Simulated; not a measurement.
# Sn2Ni2, PBE: a self-consistent calculation at fixed positions

Program: an electronic-structure code (development build), plane waves with its own PAW datasets. The cell is a crystal's, with a point defect. It was generated, and needn't be a real material.

## Input

Lengths are in Å, energies in eV and positions fractional. Keys for the starting density, mixing and convergence are left out.

```yaml
crystal:
  lattice:
    - [0.02618, 4.416874, -0.013658]
    - [4.392714, 0.02618, -0.018777]
    - [2.230892, 2.237126, -5.072763]
  atoms:
    - { symbol: Sn, position: [0.361811, 0.368432, 0.273612] }
    - { symbol: Sn, position: [0.657331, 0.650673, 0.747039] }
    - { symbol: Ni, position: [0.784362, 0.274619, 0.493682] }
    - { symbol: Ni, position: [0.300553, 0.772045, 0.520914] }
kpoints:
  mp_grid: { grid: [5, 5, 4], shift: [0.5, 0.0, 0.0] }
magnetization:
  spin_polarized: false
scf:
  occupations: { method: fermi_dirac }
  lower_state_search: "off"
hamiltonian:
  pseudopotentials: { kind: paw }
  xc: pbe
basis:
  ecutwfc: 420
```

## Result

- Free energy: -23726.3447 eV per cell, -5931.5862 eV per atom (its zero depends on the PAW datasets)
- Energy extrapolated to zero smearing: -23726.2932 eV per cell
- Valence electrons: 64
- k-points at the start of the run: 51
- Spin: not polarised

Electrons near each atom are the smooth valence density's integral over a sphere (radii in Å: Sn 1.40, Ni 1.38). The spheres may overlap, only waves up to 11 Å⁻¹ are summed, and the values aren't ionic charges.

| Atom | Electrons |
|---|---|
| Sn 1 | 12.48 |
| Sn 2 | 12.46 |
| Ni 3 | 17.67 |
| Ni 4 | 17.66 |

Long-wave Fourier components of the smooth valence density, as the integral over the cell of the density times exp(-iG·r), in electrons:

| h k l | d, Å | Re | Im |
|---|---|---|---|
| 0 0 1 | 5.056 | -34.1 | 1.60 |
| 1 0 1 | 4.056 | -10.9 | 0.59 |
| 0 1 1 | 4.041 | -16.6 | 2.26 |
| 1 0 0 | 4.038 | -13.5 | 1.13 |
| 0 1 0 | 4.016 | -12.8 | 0.79 |
| 1 1 1 | 3.133 | -8.27 | 9.19 |
| 1 -1 0 | 3.096 | -10.6 | 3.33 |
| 1 0 2 | 2.688 | 5.18 | 0.01 |
| 0 1 2 | 2.685 | 14.9 | -3.07 |
| 1 1 2 | 2.676 | 23.0 | -12.5 |
| 1 0 -1 | 2.672 | 11.5 | 0.28 |
| 0 1 -1 | 2.663 | 14.4 | -0.17 |
| 1 1 0 | 2.651 | 19.9 | -9.86 |
| 1 -1 -1 | 2.642 | 23.6 | -2.03 |

This state isn't known to be the ground state. Spin polarisation was switched off, and a magnetic state may lie much lower.
